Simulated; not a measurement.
# S8Tl4Au2P2, PBEsol: a self-consistent calculation at fixed positions

Program: an electronic-structure code (development build), plane waves with its own PAW datasets. The cell matches entry 4027823 of the Crystallography Open Database, at 1.027 times its volume per atom.

## Input

Lengths are in Å, energies in eV and positions fractional. Keys for the starting density, mixing and convergence are left out.

```yaml
crystal:
  lattice:
    - [6.51643, 0.0, 0.0]
    - [0.0, 6.728298, 0.0]
    - [-0.621134, 0.0, 9.253916]
  atoms:
    - { symbol: S, position: [0.8824, 0.4914, 0.2306] }
    - { symbol: S, position: [0.1176, 0.9914, 0.7694] }
    - { symbol: S, position: [0.1176, 0.5086, 0.7694] }
    - { symbol: S, position: [0.8824, 0.0086, 0.2306] }
    - { symbol: Tl, position: [0.4242, 0.25, 0.15382] }
    - { symbol: Tl, position: [0.5758, 0.75, 0.84618] }
    - { symbol: S, position: [0.302, 0.25, 0.5111] }
    - { symbol: S, position: [0.698, 0.75, 0.4889] }
    - { symbol: Au, position: [0.0, 0.5, 0.0] }
    - { symbol: Au, position: [0.0, 0.0, 0.0] }
    - { symbol: P, position: [0.2843, 0.25, 0.7296] }
    - { symbol: P, position: [0.7157, 0.75, 0.2704] }
    - { symbol: Tl, position: [0.7896, 0.25, 0.54139] }
    - { symbol: Tl, position: [0.2104, 0.75, 0.45861] }
    - { symbol: S, position: [0.5623, 0.25, 0.8456] }
    - { symbol: S, position: [0.4377, 0.75, 0.1544] }
kpoints:
  mp_grid: { grid: [3, 3, 2], shift: [0.5, 0.5, 0.0] }
magnetization:
  spin_polarized: false
scf:
  occupations: { method: fermi_dirac }
  lower_state_search: "off"
hamiltonian:
  pseudopotentials: { kind: paw }
  xc: pbesol
basis:
  ecutwfc: 420
```

## Result

- Free energy: -79761.4196 eV per cell, -4985.0887 eV per atom (its zero depends on the PAW datasets)
- Energy extrapolated to zero smearing: -79761.4193 eV per cell
- Valence electrons: 148
- k-points at the start of the run: 8
- Spin: not polarised

Electrons near each atom are the smooth valence density's integral over a sphere (radii in Å: S 1.32, Tl 1.40, Au 1.40, P 1.39). The spheres may overlap, only waves up to 11 Å⁻¹ are summed, and the values aren't ionic charges.

| Atom | Electrons |
|---|---|
| S 1 | 5.45 |
| S 2 | 5.45 |
| S 3 | 5.45 |
| S 4 | 5.45 |
| Tl 5 | 11.12 |
| Tl 6 | 11.12 |
| S 7 | 5.37 |
| S 8 | 5.37 |
| Au 9 | 17.89 |
| Au 10 | 17.89 |
| P 11 | 5.48 |
| P 12 | 5.48 |
| Tl 13 | 11.13 |
| Tl 14 | 11.13 |
| S 15 | 5.37 |
| S 16 | 5.37 |

Long-wave Fourier components of the smooth valence density, as the integral over the cell of the density times exp(-iG·r), in electrons:

| h k l | d, Å | Re | Im |
|---|---|---|---|
| 0 0 1 | 9.254 | 23.1 | 0.00 |
| 1 0 0 | 6.502 | 20.3 | 0.00 |
| 1 0 -1 | 5.496 | 13.0 | 0.00 |
| 0 1 1 | 5.442 | 2.72 | 0.00 |
| 0 1 -1 | 5.442 | -2.72 | 0.00 |
| 1 0 1 | 5.160 | 20.3 | 0.00 |
| 1 1 0 | 4.676 | -0.33 | 0.00 |
| 1 -1 0 | 4.676 | 0.33 | 0.00 |
| 0 0 2 | 4.627 | 23.6 | 0.00 |
| 1 1 -1 | 4.256 | -18.4 | 0.00 |
| 1 -1 -1 | 4.256 | 18.4 | 0.00 |
| 1 1 1 | 4.095 | -5.29 | 0.00 |
| 1 -1 1 | 4.095 | 5.29 | 0.00 |
| 1 0 -2 | 3.895 | 29.6 | 0.00 |

This state isn't known to be the ground state.
